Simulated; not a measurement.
# F6TbTm, r2SCAN: a self-consistent calculation at fixed positions

Program: an electronic-structure code (development build), plane waves with its own PAW datasets. The cell is a known structure type with other elements put in, at an estimated volume. It was generated, and needn't be a real material.

## Input

Lengths are in Å, energies in eV and positions fractional. Keys for the starting density, mixing and convergence are left out.

```yaml
crystal:
  lattice:
    - [0.0, 4.286641, 4.286641]
    - [4.286641, 0.0, 4.286641]
    - [4.286641, 4.286641, 0.0]
  atoms:
    - { symbol: F, position: [0.24491, 0.24491, 0.75509] }
    - { symbol: F, position: [0.75509, 0.75509, 0.24491] }
    - { symbol: F, position: [0.75509, 0.24491, 0.24491] }
    - { symbol: F, position: [0.24491, 0.75509, 0.75509] }
    - { symbol: F, position: [0.24491, 0.75509, 0.24491] }
    - { symbol: F, position: [0.75509, 0.24491, 0.75509] }
    - { symbol: Tb, position: [0.5, 0.5, 0.5] }
    - { symbol: Tm, position: [0.0, 0.0, 0.0] }
kpoints:
  mp_grid: { grid: [4, 4, 4], shift: [0.0, 0.0, 0.0] }
magnetization:
  spin_polarized: false
scf:
  occupations: { method: fermi_dirac }
  lower_state_search: standard
hamiltonian:
  pseudopotentials: { kind: paw }
  xc: r2scan
basis:
  ecutwfc: 500
```

## Result

- Free energy: -27746.6643 eV per cell, -3468.3330 eV per atom (its zero depends on the PAW datasets)
- Energy extrapolated to zero smearing: -27746.4746 eV per cell
- Valence electrons: 84
- k-points at the start of the run: 36 (the crystal's symmetry wasn't imposed)
- Spin: not polarised

Electrons near each atom are the smooth valence density's integral over a sphere (radii in Å: F 0.96, Tb 1.40, Tm 1.40). The spheres may overlap, only waves up to 11 Å⁻¹ are summed, and the values aren't ionic charges.

| Atom | Electrons |
|---|---|
| F 1 | 6.79 |
| F 2 | 6.79 |
| F 3 | 6.79 |
| F 4 | 6.79 |
| F 5 | 6.79 |
| F 6 | 6.79 |
| Tb 7 | 16.85 |
| Tm 8 | 21.12 |

Long-wave Fourier components of the smooth valence density, as its integral over the cell times exp(-iG·r), in electrons:

| h k l | d, Å | Re | Im |
|---|---|---|---|
| 0 0 1 | 4.950 | 5.39 | 0.00 |
| 0 1 0 | 4.950 | 5.40 | 0.00 |
| 1 0 0 | 4.950 | 5.39 | 0.00 |
| 1 1 1 | 4.950 | 5.39 | 0.00 |
| 0 1 1 | 4.287 | 45.1 | 0.00 |
| 1 0 1 | 4.287 | 45.1 | 0.00 |
| 1 1 0 | 4.287 | 45.1 | 0.00 |
| 1 2 1 | 3.031 | 16.2 | 0.00 |
| 2 1 1 | 3.031 | 16.2 | 0.00 |
| 0 1 -1 | 3.031 | 16.2 | 0.00 |
| 1 0 -1 | 3.031 | 16.2 | 0.00 |
| 1 1 2 | 3.031 | 16.2 | 0.00 |
| 1 -1 0 | 3.031 | 16.2 | 0.00 |
| 0 1 2 | 2.585 | 3.73 | 0.00 |

This state isn't known to be the ground state.
